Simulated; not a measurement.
# Li2Sb4, HSE06: a self-consistent calculation at fixed positions

Program: an electronic-structure code (development build), plane waves with its own PAW datasets. The cell is a known structure type with other elements put in, at an estimated volume. It was generated, and needn't be a real material.

## Input

Lengths are in Å, energies in eV and positions fractional. Keys for the starting density, mixing and convergence are left out.

```yaml
crystal:
  lattice:
    - [0.0, 2.764323, 4.72298]
    - [0.0, -2.764323, 4.72298]
    - [4.871363, 2.764323, 0.0]
  atoms:
    - { symbol: Li, position: [0.0, 0.0, 0.0] }
    - { symbol: Li, position: [0.25, 0.25, 0.5] }
    - { symbol: Sb, position: [0.667, 0.333, 0.666] }
    - { symbol: Sb, position: [0.333, 0.667, 0.334] }
    - { symbol: Sb, position: [0.583, 0.917, 0.834] }
    - { symbol: Sb, position: [0.917, 0.583, 0.166] }
kpoints:
  mp_grid: { grid: [3, 3, 2], shift: [0, 0, 0] }
magnetization:
  spin_polarized: false
scf:
  occupations: { method: gaussian, width: 0.1229 }
hamiltonian:
  pseudopotentials: { kind: paw }
  xc: hse06
basis:
  ecutwfc: 420
```

## Result

The hybrid ran on the mesh above. Its free energy and density were then corrected to a 4×4×4 mesh, by adding the change that a PBE run showed between the two meshes.

- Free energy: -26364.4266 eV per cell, -4394.0711 eV per atom (its zero depends on the PAW datasets)
- Valence electrons: 66
- k-points at the start of the run: 8
- Spin: not polarised

Electrons near each atom are the smooth valence density's integral over a sphere (radii in Å: Li 1.40, Sb 1.40). The spheres may overlap, only waves up to 11 Å⁻¹ are summed, and the values aren't ionic charges.

| Atom | Electrons |
|---|---|
| Li 1 | 2.71 |
| Li 2 | 2.71 |
| Sb 3 | 13.12 |
| Sb 4 | 13.12 |
| Sb 5 | 13.12 |
| Sb 6 | 13.12 |

Long-wave Fourier components of the smooth valence density, as its integral over the cell times exp(-iG·r), in electrons:

| h k l | d, Å | Re | Im |
|---|---|---|---|
| 0 1 0 | 4.285 | -8.95 | 8.95 |
| 0 1 -1 | 4.285 | -8.95 | -8.95 |
| 1 0 0 | 4.285 | -8.95 | 8.95 |
| 1 0 1 | 4.285 | -8.95 | -8.95 |
| 1 1 1 | 3.391 | -15.7 | 0.00 |
| 1 1 -1 | 3.391 | -15.7 | 0.00 |
| 0 1 1 | 2.685 | 17.8 | 17.8 |
| 0 1 -2 | 2.685 | 17.8 | -17.8 |
| 1 0 2 | 2.685 | 17.8 | -17.8 |
| 1 0 -1 | 2.685 | 17.8 | 17.8 |
| 1 2 0 | 2.634 | -6.21 | -6.21 |
| 1 2 -1 | 2.634 | -6.21 | 6.21 |
| 2 1 0 | 2.634 | -6.21 | -6.21 |
| 2 1 1 | 2.634 | -6.21 | 6.21 |

This state isn't known to be the ground state.
